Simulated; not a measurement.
# ScO3Mn, PBE: a self-consistent calculation at fixed positions

Program: an electronic-structure code (development build), plane waves with its own PAW datasets. The cell is a known structure type with other elements put in, then strained and with its atoms displaced. It was generated, and needn't be a real material.

## Input

Lengths are in Å, energies in eV and positions fractional. Keys for the starting density, mixing and convergence are left out.

```yaml
crystal:
  lattice:
    - [3.506769, -0.001904, -0.000855]
    - [-0.001904, 3.507464, 0.00027]
    - [-0.000855, 0.00027, 3.505884]
  atoms:
    - { symbol: Sc, position: [0.987387, 0.999513, 0.000431] }
    - { symbol: O, position: [0.503345, 0.487781, 0.004443] }
    - { symbol: O, position: [0.043976, 0.531277, 0.500462] }
    - { symbol: O, position: [0.424593, 0.01259, 0.553428] }
    - { symbol: Mn, position: [0.495333, 0.484524, 0.562828] }
kpoints:
  mp_grid: { grid: [5, 5, 5], shift: [0.0, 0.0, 0.0] }
magnetization:
  spin_polarized: false
scf:
  occupations: { method: fermi_dirac }
  lower_state_search: "off"
hamiltonian:
  pseudopotentials: { kind: paw }
  xc: pbe
basis:
  ecutwfc: 420
```

## Result

- Free energy: -7736.4863 eV per cell, -1547.2973 eV per atom (its zero depends on the PAW datasets)
- Energy extrapolated to zero smearing: -7736.4058 eV per cell
- Valence electrons: 44
- k-points at the start of the run: 63
- Spin: not polarised

Electrons near each atom are the smooth valence density's integral over a sphere (radii in Å: Sc 1.40, O 0.95, Mn 1.40). The spheres may overlap, only waves up to 11 Å⁻¹ are summed, and the values aren't ionic charges.

| Atom | Electrons |
|---|---|
| Sc 1 | 9.58 |
| O 2 | 6.02 |
| O 3 | 5.95 |
| O 4 | 5.94 |
| Mn 5 | 18.78 |

Long-wave Fourier components of the smooth valence density, as the integral over the cell of the density times exp(-iG·r), in electrons:

| h k l | d, Å | Re | Im |
|---|---|---|---|
| 0 1 0 | 3.507 | -8.83 | -0.88 |
| 1 0 0 | 3.507 | -8.69 | -3.21 |
| 0 0 1 | 3.506 | -7.96 | 5.82 |
| 1 -1 0 | 2.481 | 11.0 | -2.39 |
| 1 0 -1 | 2.480 | 8.58 | 8.03 |
| 0 1 1 | 2.480 | 10.3 | -2.03 |
| 0 1 -1 | 2.479 | 9.45 | 2.18 |
| 1 0 1 | 2.479 | 9.98 | -1.07 |
| 1 1 0 | 2.479 | 11.1 | 2.05 |
| 1 -1 -1 | 2.026 | 5.09 | -0.18 |
| 1 -1 1 | 2.025 | 6.56 | 3.76 |
| 1 1 -1 | 2.024 | 5.72 | -2.54 |
| 1 1 1 | 2.024 | 5.78 | 1.21 |
| 0 2 0 | 1.754 | 16.8 | 0.28 |

This state isn't known to be the ground state. Spin polarisation was switched off, and a magnetic state may lie much lower.
